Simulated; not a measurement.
# Rh3Cr3As3, r2SCAN: a self-consistent calculation at fixed positions

Program: an electronic-structure code (development build), plane waves with its own PAW datasets. The cell is disordered. It was generated, and needn't be a real material.

## Input

Lengths are in Å, energies in eV and positions fractional. Keys for the starting density, mixing and convergence are left out.

```yaml
crystal:
  lattice:
    - [5.120627, -1.130976, 0.10971]
    - [0.630396, 4.81011, -0.455875]
    - [-0.485169, 1.344425, 5.171059]
  atoms:
    - { symbol: Rh, position: [0.924823, 0.575941, 0.317136] }
    - { symbol: Rh, position: [0.164778, 0.816935, 0.721094] }
    - { symbol: Rh, position: [0.933159, 0.326309, 0.772175] }
    - { symbol: Cr, position: [0.751847, 0.995406, 0.451836] }
    - { symbol: Cr, position: [0.640593, 0.89588, 0.90274] }
    - { symbol: Cr, position: [0.395083, 0.647487, 0.250821] }
    - { symbol: As, position: [0.504993, 0.501881, 0.684452] }
    - { symbol: As, position: [0.598077, 0.304726, 0.086935] }
    - { symbol: As, position: [0.198445, 0.073784, 0.10999] }
kpoints:
  mp_grid: { grid: [4, 4, 4], shift: [0.0, 0.5, 0.0] }
magnetization:
  spin_polarized: false
scf:
  occupations: { method: gaussian, width: 0.2881 }
  lower_state_search: "off"
hamiltonian:
  pseudopotentials: { kind: paw }
  xc: r2scan
basis:
  ecutwfc: 500
```

## Result

- Free energy: -43982.5727 eV per cell, -4886.9525 eV per atom (its zero depends on the PAW datasets)
- Energy extrapolated to zero smearing: -43982.3717 eV per cell
- Valence electrons: 138
- k-points at the start of the run: 32
- Spin: not polarised

Electrons near each atom are the smooth valence density's integral over a sphere (radii in Å: Rh 1.40, Cr 1.40, As 1.40). The spheres may overlap, only waves up to 11 Å⁻¹ are summed, and the values aren't ionic charges.

| Atom | Electrons |
|---|---|
| Rh 1 | 16.43 |
| Rh 2 | 16.36 |
| Rh 3 | 16.60 |
| Cr 4 | 13.47 |
| Cr 5 | 13.66 |
| Cr 6 | 13.74 |
| As 7 | 14.63 |
| As 8 | 14.98 |
| As 9 | 14.41 |

Long-wave Fourier components of the smooth valence density, as its integral over the cell times exp(-iG·r), in electrons:

| h k l | d, Å | Re | Im |
|---|---|---|---|
| 0 0 1 | 5.275 | 7.53 | 3.54 |
| 1 0 0 | 5.192 | -2.91 | 9.64 |
| 0 1 0 | 4.808 | -4.73 | 6.53 |
| 1 0 -1 | 3.924 | -9.48 | -10.2 |
| 0 1 1 | 3.822 | 9.87 | -11.6 |
| 1 -1 0 | 3.662 | -7.86 | 0.24 |
| 1 0 1 | 3.511 | -11.1 | -1.76 |
| 1 1 0 | 3.408 | 17.1 | -5.71 |
| 0 1 -1 | 3.335 | 7.34 | -15.6 |
| 1 -1 -1 | 3.303 | 10.2 | -6.22 |
| 1 1 1 | 2.894 | 2.39 | -0.28 |
| 1 1 -1 | 2.832 | -8.14 | -21.6 |
| 1 -1 1 | 2.780 | -7.28 | -11.0 |
| 0 0 2 | 2.638 | -23.3 | -4.64 |

This state isn't known to be the ground state.
